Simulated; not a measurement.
# Pt2Si2Yb, PBE: a self-consistent calculation at fixed positions

Program: an electronic-structure code (development build), plane waves with its own PAW datasets. The cell is a known structure type with other elements put in, then strained and with its atoms displaced. It was generated, and needn't be a real material.

## Input

Lengths are in Å, energies in eV and positions fractional. Keys for the starting density, mixing and convergence are left out.

```yaml
crystal:
  lattice:
    - [0.015837, 4.109709, -0.074805]
    - [4.082765, 0.015837, 0.013622]
    - [2.032688, 2.154006, -5.044652]
  atoms:
    - { symbol: Pt, position: [0.723925, 0.223546, 0.523377] }
    - { symbol: Pt, position: [0.259459, 0.760932, 0.505192] }
    - { symbol: Si, position: [0.352647, 0.362534, 0.257076] }
    - { symbol: Si, position: [0.617948, 0.613478, 0.759014] }
    - { symbol: Yb, position: [0.986943, 0.997213, 0.010834] }
kpoints:
  mp_grid: { grid: [5, 5, 4], shift: [0.5, 0.0, 0.0] }
magnetization:
  spin_polarized: true
scf:
  occupations: { method: fermi_dirac, width: 0.0237 }
hamiltonian:
  pseudopotentials: { kind: paw }
  xc: pbe
basis:
  ecutwfc: 420
```

## Result

- Free energy: -40117.0074 eV per cell, -8023.4015 eV per atom (its zero depends on the PAW datasets)
- Energy extrapolated to zero smearing: -40117.0025 eV per cell
- Valence electrons: 68
- k-points at the start of the run: 51
- Spin: collinear, with every site's spin moment under 0.01 μB

Electrons near each atom are the smooth valence density's integral over a sphere (radii in Å: Pt 1.40, Si 1.40, Yb 1.40). The spheres may overlap, only waves up to 11 Å⁻¹ are summed, and the values aren't ionic charges.

| Atom | Electrons |
|---|---|
| Pt 1 | 17.36 |
| Pt 2 | 17.35 |
| Si 3 | 3.90 |
| Si 4 | 3.99 |
| Yb 5 | 22.06 |

Long-wave Fourier components of the smooth valence density, as its integral over the cell times exp(-iG·r), in electrons:

| h k l | d, Å | Re | Im |
|---|---|---|---|
| 0 0 1 | 5.011 | -9.07 | 1.27 |
| 1 0 1 | 3.850 | 17.3 | 0.09 |
| 0 1 0 | 3.790 | 19.0 | 0.28 |
| 0 1 1 | 3.772 | 14.3 | -0.94 |
| 1 0 0 | 3.753 | 13.1 | 1.14 |
| 1 1 1 | 2.907 | -2.76 | 0.53 |
| 1 -1 0 | 2.884 | -3.06 | 1.00 |
| 1 0 2 | 2.639 | 16.1 | -0.83 |
| 0 1 -1 | 2.594 | 12.5 | 0.94 |
| 0 1 2 | 2.577 | 15.6 | -1.78 |
| 1 0 -1 | 2.547 | 18.4 | 2.76 |
| 1 1 2 | 2.538 | 32.7 | -1.96 |
| 1 -1 1 | 2.533 | 32.7 | -1.61 |
| 0 0 2 | 2.506 | 30.7 | -5.02 |

This state isn't known to be the ground state.
